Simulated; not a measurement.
# Te4Ce2Ni2, PBE +U: a self-consistent calculation at fixed positions

Program: an electronic-structure code (development build), plane waves with its own PAW datasets. The cell is a known structure type with other elements put in, then strained and with its atoms displaced. It was generated, and needn't be a real material.

## Input

Lengths are in Å, energies in eV and positions fractional. Keys for the starting density, mixing and convergence are left out.

```yaml
crystal:
  lattice:
    - [4.744334, -0.075005, 0.027531]
    - [2.520388, -9.542632, 0.015374]
    - [-0.027279, 0.000807, -4.657654]
  atoms:
    - { symbol: Te, position: [0.447719, 0.095372, 0.752318], spin: 0.0 }
    - { symbol: Te, position: [0.520665, 0.92707, 0.260965], spin: 0.0 }
    - { symbol: Ce, position: [0.129536, 0.784959, 0.764414], spin: 1.0 }
    - { symbol: Ce, position: [0.87903, 0.222216, 0.254426], spin: -1.0 }
    - { symbol: Te, position: [0.760869, 0.506599, 0.729831], spin: 0.0 }
    - { symbol: Te, position: [0.253892, 0.506136, 0.254794], spin: 0.0 }
    - { symbol: Ni, position: [0.340604, 0.363702, 0.766944], spin: 2.0 }
    - { symbol: Ni, position: [0.701316, 0.618534, 0.254877], spin: -2.0 }
kpoints:
  mp_grid: { grid: [4, 2, 4], shift: [0.5, 0.5, 0.0] }
magnetization:
  spin_polarized: true
scf:
  occupations: { method: fermi_dirac }
hamiltonian:
  pseudopotentials: { kind: paw }
  xc: pbe
  hubbard:
    projectors: all-electron-ortho-atomic
    sites:
      - { species: Ce, l: f, u_eff: 2.16 }
      - { species: Ni, l: d, u_eff: 2.98 }
basis:
  ecutwfc: 420
```

## Result

- Free energy: -52750.5846 eV per cell, -6593.8231 eV per atom (its zero depends on the PAW datasets)
- Energy extrapolated to zero smearing: -52750.5039 eV per cell
- Valence electrons: 124
- k-points at the start of the run: 16
- Spin: collinear
- Total spin moment of the cell: about 0.0 μB

Electrons near each atom are the smooth valence density's integral over a sphere (radii in Å: Te 1.40, Ce 1.40, Ni 1.38). The spheres may overlap, only waves up to 11 Å⁻¹ are summed, and the values aren't ionic charges. The spin moments are the program's own, from other spheres that don't overlap.

| Atom | Electrons | Spin moment, μB |
|---|---|---|
| Te 1 | 14.23 | 0.00 |
| Te 2 | 14.17 | -0.01 |
| Ce 3 | 9.21 | 1.10 |
| Ce 4 | 9.21 | -1.09 |
| Te 5 | 14.20 | 0.00 |
| Te 6 | 14.20 | 0.00 |
| Ni 7 | 17.64 | 0.01 |
| Ni 8 | 17.73 | -0.01 |

Long-wave Fourier components of the smooth valence density, as its integral over the cell times exp(-iG·r), in electrons:

| h k l | d, Å | Re | Im |
|---|---|---|---|
| 0 1 0 | 9.502 | -24.3 | -2.08 |
| 0 2 0 | 4.751 | 21.9 | -3.20 |
| 0 0 1 | 4.657 | -0.93 | -0.17 |
| 1 1 0 | 4.636 | -23.1 | -0.43 |
| 1 0 0 | 4.568 | -26.3 | -0.95 |
| 0 1 -1 | 4.182 | -19.8 | -2.15 |
| 0 1 1 | 4.182 | 21.1 | -0.44 |
| 1 2 0 | 3.855 | 8.26 | 0.33 |
| 1 -1 0 | 3.740 | 4.62 | -7.97 |
| 0 2 -1 | 3.326 | 12.3 | 7.21 |
| 0 2 1 | 3.326 | -17.3 | -3.94 |
| 1 1 -1 | 3.304 | 18.9 | 3.06 |
| 1 0 -1 | 3.280 | -17.4 | -1.05 |
| 1 1 1 | 3.267 | -17.4 | 3.80 |

This state isn't known to be the ground state. An open f shell has many self-consistent states, and a run often ends in a higher one.
